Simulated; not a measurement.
# O6Na4K2B2, BLYP: a self-consistent calculation at fixed positions

Program: an electronic-structure code (development build), plane waves with its own PAW datasets. The cell is strained, with displaced atoms. It was generated, and needn't be a real material.

## Input

Lengths are in Å, energies in eV and positions fractional. Keys for the starting density, mixing and convergence are left out.

```yaml
crystal:
  lattice:
    - [5.985074, -0.062355, 0.02387]
    - [-0.057843, 5.549655, -0.02671]
    - [0.022009, -0.026548, 5.636729]
  atoms:
    - { symbol: O, position: [0.243052, 0.749942, 0.041455] }
    - { symbol: O, position: [0.767187, 0.250953, 0.959895] }
    - { symbol: Na, position: [0.476254, 0.743539, 0.370467] }
    - { symbol: Na, position: [0.018812, 0.754349, 0.374577] }
    - { symbol: Na, position: [0.992017, 0.261984, 0.643583] }
    - { symbol: Na, position: [0.500806, 0.245964, 0.625632] }
    - { symbol: O, position: [0.251827, 0.962849, 0.660058] }
    - { symbol: O, position: [0.237867, 0.536451, 0.653639] }
    - { symbol: O, position: [0.745392, 0.038818, 0.348214] }
    - { symbol: O, position: [0.749931, 0.467337, 0.35116] }
    - { symbol: K, position: [0.759121, 0.739816, 0.915452] }
    - { symbol: K, position: [0.262167, 0.241913, 0.083314] }
    - { symbol: B, position: [0.244332, 0.741195, 0.803286] }
    - { symbol: B, position: [0.743371, 0.248865, 0.21601] }
kpoints:
  mp_grid: { grid: [3, 3, 3], shift: [0.0, 0.5, 0.5] }
magnetization:
  spin_polarized: false
scf:
  occupations: { method: fermi_dirac, width: 0.0117 }
  lower_state_search: "off"
hamiltonian:
  pseudopotentials: { kind: paw }
  xc: blyp
basis:
  ecutwfc: 420
```

## Result

- Free energy: -12787.1218 eV per cell, -913.3658 eV per atom (its zero depends on the PAW datasets)
- Energy extrapolated to zero smearing: -12787.1218 eV per cell
- Valence electrons: 96
- k-points at the start of the run: 14
- Spin: not polarised

Electrons near each atom are the smooth valence density's integral over a sphere (radii in Å: O 0.95, Na 1.40, K 1.40, B 1.15). The spheres may overlap, only waves up to 11 Å⁻¹ are summed, and the values aren't ionic charges.

| Atom | Electrons |
|---|---|
| O 1 | 5.88 |
| O 2 | 5.78 |
| Na 3 | 8.51 |
| Na 4 | 8.52 |
| Na 5 | 8.60 |
| Na 6 | 8.53 |
| O 7 | 5.80 |
| O 8 | 5.85 |
| O 9 | 5.84 |
| O 10 | 5.82 |
| K 11 | 7.86 |
| K 12 | 7.87 |
| B 13 | 5.04 |
| B 14 | 4.86 |

Long-wave Fourier components of the smooth valence density, as its integral over the cell times exp(-iG·r), in electrons:

| h k l | d, Å | Re | Im |
|---|---|---|---|
| 1 0 0 | 5.984 | 0.97 | -1.67 |
| 0 0 1 | 5.636 | -9.90 | 0.71 |
| 0 1 0 | 5.549 | -0.77 | 0.06 |
| 1 0 1 | 4.119 | 11.2 | 2.26 |
| 1 -1 0 | 4.112 | -9.67 | -1.53 |
| 1 0 -1 | 4.087 | -9.07 | -1.17 |
| 1 1 0 | 4.027 | 7.77 | 0.07 |
| 0 1 -1 | 3.973 | -10.7 | 0.23 |
| 0 1 1 | 3.936 | 11.6 | -0.91 |
| 1 -1 1 | 3.341 | 3.35 | -0.18 |
| 1 -1 -1 | 3.302 | 4.25 | -0.08 |
| 1 1 -1 | 3.279 | -3.75 | 1.12 |
| 1 1 1 | 3.274 | -2.20 | -3.20 |
| 2 0 0 | 2.992 | -13.6 | 1.87 |

This state isn't known to be the ground state.
